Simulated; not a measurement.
# IrSn6Ba2Sc, PBE: a self-consistent calculation at fixed positions

Program: an electronic-structure code (development build), plane waves with its own PAW datasets. The cell is a known structure type with other elements put in, at an estimated volume. It was generated, and needn't be a real material.

## Input

Lengths are in Å, energies in eV and positions fractional. Keys for the starting density, mixing and convergence are left out.

```yaml
crystal:
  lattice:
    - [7.050806, 0.0, 0.0]
    - [3.474122, 6.1355, 0.0]
    - [3.474122, 2.025237, 5.791608]
  atoms:
    - { symbol: Ir, position: [0.5, 0.5, 0.5] }
    - { symbol: Sn, position: [0.7222, 0.7222, 0.2747] }
    - { symbol: Sn, position: [0.2747, 0.7222, 0.7222] }
    - { symbol: Sn, position: [0.7222, 0.2747, 0.7222] }
    - { symbol: Sn, position: [0.2778, 0.2778, 0.7253] }
    - { symbol: Sn, position: [0.2778, 0.7253, 0.2778] }
    - { symbol: Sn, position: [0.7253, 0.2778, 0.2778] }
    - { symbol: Ba, position: [0.2505, 0.2505, 0.2505] }
    - { symbol: Ba, position: [0.7495, 0.7495, 0.7495] }
    - { symbol: Sc, position: [0.0, 0.0, 0.0] }
kpoints:
  mp_grid: { grid: [3, 3, 3], shift: [0.0, 0.0, 0.0] }
magnetization:
  spin_polarized: false
scf:
  occupations: { method: methfessel_paxton, width: 0.056 }
  lower_state_search: "off"
hamiltonian:
  pseudopotentials: { kind: paw }
  xc: pbe
basis:
  ecutwfc: 420
```

## Result

- Free energy: -62109.5708 eV per cell, -6210.9571 eV per atom (its zero depends on the PAW datasets)
- Energy extrapolated to zero smearing: -62109.5710 eV per cell
- Valence electrons: 132
- k-points at the start of the run: 6
- Spin: not polarised

Electrons near each atom are the smooth valence density's integral over a sphere (radii in Å: Ir 1.40, Sn 1.40, Ba 1.40, Sc 1.40). The spheres may overlap, only waves up to 11 Å⁻¹ are summed, and the values aren't ionic charges.

| Atom | Electrons |
|---|---|
| Ir 1 | 17.94 |
| Sn 2 | 12.71 |
| Sn 3 | 12.71 |
| Sn 4 | 12.71 |
| Sn 5 | 12.71 |
| Sn 6 | 12.71 |
| Sn 7 | 12.71 |
| Ba 8 | 7.44 |
| Ba 9 | 7.44 |
| Sc 10 | 9.74 |

Long-wave Fourier components of the smooth valence density, as its integral over the cell times exp(-iG·r), in electrons:

| h k l | d, Å | Re | Im |
|---|---|---|---|
| 0 0 1 | 5.792 | -17.2 | 0.00 |
| 0 1 0 | 5.792 | -17.2 | 0.00 |
| 1 0 0 | 5.792 | -17.2 | 0.00 |
| 1 1 1 | 5.736 | -18.8 | 0.00 |
| 0 1 1 | 5.003 | 33.5 | 0.00 |
| 1 0 1 | 5.003 | 33.5 | 0.00 |
| 1 1 0 | 5.003 | 33.5 | 0.00 |
| 0 1 -1 | 3.551 | 11.1 | 0.00 |
| 1 0 -1 | 3.551 | 11.1 | 0.00 |
| 1 -1 0 | 3.551 | 11.1 | 0.00 |
| 1 1 2 | 3.525 | 11.5 | 0.00 |
| 2 1 1 | 3.525 | 11.5 | 0.00 |
| 1 2 1 | 3.525 | 11.5 | 0.00 |
| 1 -1 -1 | 3.027 | -1.14 | 0.00 |

This state isn't known to be the ground state.
